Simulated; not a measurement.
# Pt2Sb2, r2SCAN: a self-consistent calculation at fixed positions

Program: an electronic-structure code (development build), plane waves with its own PAW datasets. The cell matches entry 1539486 of the Crystallography Open Database, at 1.000 times its volume per atom.

## Input

Lengths are in Å, energies in eV and positions fractional. Keys for the starting density, mixing and convergence are left out.

```yaml
crystal:
  lattice:
    - [4.1205366, 0.0, 0.0]
    - [-2.0602683, 3.56848471, 0.0]
    - [0.0, 0.0, 5.47071243]
  atoms:
    - { symbol: Pt, position: [0.0, 0.0, 0.0] }
    - { symbol: Pt, position: [0.0, 0.0, 0.5] }
    - { symbol: Sb, position: [0.3333, 0.6667, 0.25] }
    - { symbol: Sb, position: [0.6666, 0.3333, 0.75] }
kpoints:
  mp_grid: { grid: [5, 5, 4], shift: [0.0, 0.0, 0.0] }
magnetization:
  spin_polarized: false
scf:
  occupations: { method: cold, width: 0.1448 }
  lower_state_search: "off"
hamiltonian:
  pseudopotentials: { kind: paw }
  xc: r2scan
basis:
  ecutwfc: 500
```

## Result

- Free energy: -38073.4721 eV per cell, -9518.3680 eV per atom (its zero depends on the PAW datasets)
- Energy extrapolated to zero smearing: -38073.4729 eV per cell
- Valence electrons: 66
- k-points at the start of the run: 27
- Spin: not polarised

Electrons near each atom are the smooth valence density's integral over a sphere (radii in Å: Pt 1.40, Sb 1.40). The spheres may overlap, only waves up to 11 Å⁻¹ are summed, and the values aren't ionic charges.

| Atom | Electrons |
|---|---|
| Pt 1 | 17.22 |
| Pt 2 | 17.22 |
| Sb 3 | 13.19 |
| Sb 4 | 13.19 |

Long-wave Fourier components of the smooth valence density, as its integral over the cell times exp(-iG·r), in electrons:

| h k l | d, Å | Re | Im |
|---|---|---|---|
| 1 0 0 | 3.568 | 15.0 | 0.00 |
| 1 -1 0 | 3.568 | 15.0 | 0.00 |
| 0 1 0 | 3.568 | 15.0 | 0.00 |
| 1 0 1 | 2.989 | -15.3 | 0.00 |
| 1 0 -1 | 2.989 | 15.3 | 0.00 |
| 1 -1 1 | 2.989 | 15.3 | 0.00 |
| 1 -1 -1 | 2.989 | -15.3 | 0.00 |
| 0 1 1 | 2.989 | 15.3 | 0.00 |
| 0 1 -1 | 2.989 | -15.3 | 0.00 |
| 0 0 2 | 2.735 | 3.66 | 0.00 |
| 1 0 2 | 2.171 | 21.1 | 0.00 |
| 1 0 -2 | 2.171 | 21.1 | 0.00 |
| 1 -1 2 | 2.171 | 21.1 | 0.00 |
| 1 -1 -2 | 2.171 | 21.1 | 0.00 |

This state isn't known to be the ground state.
